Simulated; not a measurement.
# O2Tb2S, r2SCAN +U: a self-consistent calculation at fixed positions

Program: an electronic-structure code (development build), plane waves with its own PAW datasets. The cell is a known structure type with other elements put in, at an estimated volume. It was generated, and needn't be a real material.

## Input

Lengths are in Å, energies in eV and positions fractional. Keys for the starting density, mixing and convergence are left out.

```yaml
crystal:
  lattice:
    - [3.7461248, 0.0, 0.0]
    - [-1.8730619, 3.24424098, 0.0]
    - [0.0, 0.0, 6.66142316]
  atoms:
    - { symbol: O, position: [0.3333, 0.6667, 0.62] }
    - { symbol: O, position: [0.6667, 0.3333, 0.38] }
    - { symbol: Tb, position: [0.3333, 0.6667, 0.29], spin: 6.0 }
    - { symbol: Tb, position: [0.6667, 0.3333, 0.71], spin: -6.0 }
    - { symbol: S, position: [0.0, 0.0, 0.0] }
kpoints:
  mp_grid: { grid: [6, 6, 3], shift: [0.0, 0.0, 0.5] }
magnetization:
  spin_polarized: true
scf:
  occupations: { method: fermi_dirac }
hamiltonian:
  pseudopotentials: { kind: paw }
  xc: r2scan
  hubbard:
    projectors: all-electron-ortho-atomic
    sites: [{ species: Tb, l: f, u_eff: 3.53 }]
basis:
  ecutwfc: 500
```

## Result

- Free energy: -21968.3738 eV per cell, -4393.6748 eV per atom (its zero depends on the PAW datasets)
- Energy extrapolated to zero smearing: -21968.3738 eV per cell
- Valence electrons: 56
- k-points at the start of the run: 56 (the crystal's symmetry wasn't imposed)
- Spin: collinear
- Total spin moment of the cell: about 0.0 μB

Electrons near each atom are the smooth valence density's integral over a sphere (radii in Å: O 0.95, Tb 1.40, S 1.32). The spheres may overlap, only waves up to 11 Å⁻¹ are summed, and the values aren't ionic charges. The spin moments are the program's own, from other spheres that don't overlap.

| Atom | Electrons | Spin moment, μB |
|---|---|---|
| O 1 | 5.82 | 0.02 |
| O 2 | 5.82 | -0.02 |
| Tb 3 | 16.88 | 5.90 |
| Tb 4 | 16.88 | -5.90 |
| S 5 | 5.48 | 0.00 |

Long-wave Fourier components of the smooth valence density, as its integral over the cell times exp(-iG·r), in electrons:

| h k l | d, Å | Re | Im |
|---|---|---|---|
| 0 0 1 | 6.661 | -11.4 | 0.00 |
| 0 0 2 | 3.331 | -17.9 | 0.00 |
| 0 1 0 | 3.244 | -14.0 | 0.00 |
| 1 0 0 | 3.244 | -14.0 | 0.00 |
| 1 -1 0 | 3.244 | -14.0 | 0.00 |
| 0 1 1 | 2.917 | 22.3 | 0.00 |
| 0 1 -1 | 2.917 | -4.84 | 0.00 |
| 1 0 1 | 2.917 | -4.84 | 0.00 |
| 1 0 -1 | 2.917 | 22.3 | 0.00 |
| 1 -1 1 | 2.917 | 22.3 | 0.00 |
| 1 -1 -1 | 2.917 | -4.83 | 0.00 |
| 0 1 2 | 2.324 | 7.98 | 0.00 |
| 0 1 -2 | 2.324 | 10.4 | 0.00 |
| 1 0 2 | 2.324 | 10.4 | 0.00 |

This state isn't known to be the ground state. An open f shell has many self-consistent states, and a run often ends in a higher one.
